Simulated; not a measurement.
# Eu4Ge4Mg2, PBE: a self-consistent calculation at fixed positions

Program: an electronic-structure code (development build), plane waves with its own PAW datasets. The cell is a known structure type with other elements put in, then strained and with its atoms displaced. It was generated, and needn't be a real material.

## Input

Lengths are in Å, energies in eV and positions fractional. Keys for the starting density, mixing and convergence are left out.

```yaml
crystal:
  lattice:
    - [7.412706, -0.129953, 0.066323]
    - [-0.129953, 7.322504, 0.035089]
    - [0.039063, 0.020666, 4.41157]
  atoms:
    - { symbol: Eu, position: [0.172603, 0.688286, 0.521806] }
    - { symbol: Eu, position: [0.320765, 0.170688, 0.529632] }
    - { symbol: Eu, position: [0.827141, 0.334375, 0.515203] }
    - { symbol: Eu, position: [0.678836, 0.827179, 0.503027] }
    - { symbol: Ge, position: [0.377702, 0.882033, 0.011806] }
    - { symbol: Ge, position: [0.106112, 0.381286, 0.969714] }
    - { symbol: Ge, position: [0.625774, 0.11172, 0.007163] }
    - { symbol: Ge, position: [0.881232, 0.612372, 0.004727] }
    - { symbol: Mg, position: [0.994924, 0.997669, 0.978571] }
    - { symbol: Mg, position: [0.496829, 0.504949, 0.024287] }
kpoints:
  mp_grid: { grid: [3, 3, 4], shift: [0.0, 0.0, 0.0] }
magnetization:
  spin_polarized: false
scf:
  occupations: { method: fermi_dirac }
  lower_state_search: "off"
hamiltonian:
  pseudopotentials: { kind: paw }
  xc: pbe
basis:
  ecutwfc: 420
```

## Result

- Free energy: -56073.5288 eV per cell, -5607.3529 eV per atom (its zero depends on the PAW datasets)
- Energy extrapolated to zero smearing: -56071.8338 eV per cell
- Valence electrons: 144
- k-points at the start of the run: 19
- Spin: not polarised

Electrons near each atom are the smooth valence density's integral over a sphere (radii in Å: Eu 1.40, Ge 1.40, Mg 1.40). The spheres may overlap, only waves up to 11 Å⁻¹ are summed, and the values aren't ionic charges.

| Atom | Electrons |
|---|---|
| Eu 1 | 14.76 |
| Eu 2 | 14.74 |
| Eu 3 | 14.79 |
| Eu 4 | 14.76 |
| Ge 5 | 13.06 |
| Ge 6 | 13.06 |
| Ge 7 | 13.03 |
| Ge 8 | 13.08 |
| Mg 9 | 8.89 |
| Mg 10 | 8.85 |

Long-wave Fourier components of the smooth valence density, as its integral over the cell times exp(-iG·r), in electrons:

| h k l | d, Å | Re | Im |
|---|---|---|---|
| 1 0 0 | 7.408 | 2.35 | 1.11 |
| 0 1 0 | 7.319 | 1.00 | 1.47 |
| 1 -1 0 | 5.301 | -21.6 | -0.78 |
| 1 1 0 | 5.117 | -19.9 | -2.50 |
| 0 0 1 | 4.411 | 12.3 | 5.89 |
| 1 0 1 | 3.820 | 3.54 | 5.67 |
| 0 1 1 | 3.795 | 2.60 | -0.49 |
| 0 1 -1 | 3.761 | -3.50 | -0.42 |
| 1 0 -1 | 3.760 | -3.27 | -3.97 |
| 2 0 0 | 3.704 | -7.91 | 1.03 |
| 0 2 0 | 3.659 | -5.26 | 1.73 |
| 1 -1 1 | 3.400 | -0.70 | 1.99 |
| 1 -1 -1 | 3.381 | 0.44 | 2.68 |
| 1 1 1 | 3.373 | 1.16 | -2.28 |

This state isn't known to be the ground state.
